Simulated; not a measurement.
# Zn2SnCuS4, PBE: a self-consistent calculation at fixed positions

Program: an electronic-structure code (development build), plane waves with its own PAW datasets. The cell is a crystal's, with a point defect. It was generated, and needn't be a real material.

## Input

Lengths are in Å, energies in eV and positions fractional. Keys for the starting density, mixing and convergence are left out.

```yaml
crystal:
  lattice:
    - [0.091775, 5.556661, -0.091225]
    - [5.327259, 0.091775, -0.047746]
    - [2.756649, 2.914271, -5.344819]
  atoms:
    - { symbol: Zn, position: [0.748598, 0.248236, 0.506269] }
    - { symbol: Zn, position: [0.24253, 0.757599, 0.500537] }
    - { symbol: Sn, position: [0.002711, 0.995665, 0.995466] }
    - { symbol: Cu, position: [0.501796, 0.504123, 0.000606], spin: 1.0 }
    - { symbol: S, position: [0.616842, 0.622265, 0.253866] }
    - { symbol: S, position: [0.38041, 0.876053, 0.739387] }
    - { symbol: S, position: [0.133017, 0.121132, 0.242413] }
    - { symbol: S, position: [0.880424, 0.362811, 0.766474] }
kpoints:
  mp_grid: { grid: [4, 4, 4], shift: [0.5, 0.0, 0.0] }
magnetization:
  spin_polarized: true
scf:
  occupations: { method: fermi_dirac, width: 0.1442 }
hamiltonian:
  pseudopotentials: { kind: paw }
  xc: pbe
total_charge: -1
basis:
  ecutwfc: 420
```

## Result

- Free energy: -22887.7043 eV per cell, -2860.9630 eV per atom (its zero depends on the PAW datasets)
- Energy extrapolated to zero smearing: -22887.5884 eV per cell
- Valence electrons: 82
- k-points at the start of the run: 32
- Spin: collinear, with every site's spin moment under 0.01 μB

Electrons near each atom are the smooth valence density's integral over a sphere (radii in Å: Zn 1.40, Sn 1.40, Cu 1.40, S 1.32). The spheres may overlap, only waves up to 11 Å⁻¹ are summed, and the values aren't ionic charges.

| Atom | Electrons |
|---|---|
| Zn 1 | 11.50 |
| Zn 2 | 11.63 |
| Sn 3 | 12.87 |
| Cu 4 | 18.78 |
| S 5 | 5.58 |
| S 6 | 5.62 |
| S 7 | 5.58 |
| S 8 | 5.65 |

Long-wave Fourier components of the smooth valence density, as its integral over the cell times exp(-iG·r), in electrons:

| h k l | d, Å | Re | Im |
|---|---|---|---|
| 0 0 1 | 5.273 | 7.97 | 0.64 |
| 1 0 1 | 4.981 | -6.30 | 0.96 |
| 1 0 0 | 4.847 | -5.95 | -0.32 |
| 0 1 1 | 4.786 | -6.29 | 0.62 |
| 0 1 0 | 4.721 | -5.17 | 0.50 |
| 1 1 1 | 3.908 | 6.93 | -0.43 |
| 1 -1 0 | 3.780 | 6.90 | -0.71 |
| 1 1 2 | 3.195 | 40.8 | 11.0 |
| 1 -1 1 | 3.088 | 39.6 | -10.7 |
| 1 1 0 | 3.087 | 40.3 | -11.4 |
| 1 -1 -1 | 3.057 | 40.4 | 11.8 |
| 1 0 2 | 3.015 | -6.21 | 1.17 |
| 0 1 2 | 2.957 | -6.36 | 0.38 |
| 1 0 -1 | 2.926 | -5.86 | -0.25 |

This state isn't known to be the ground state.
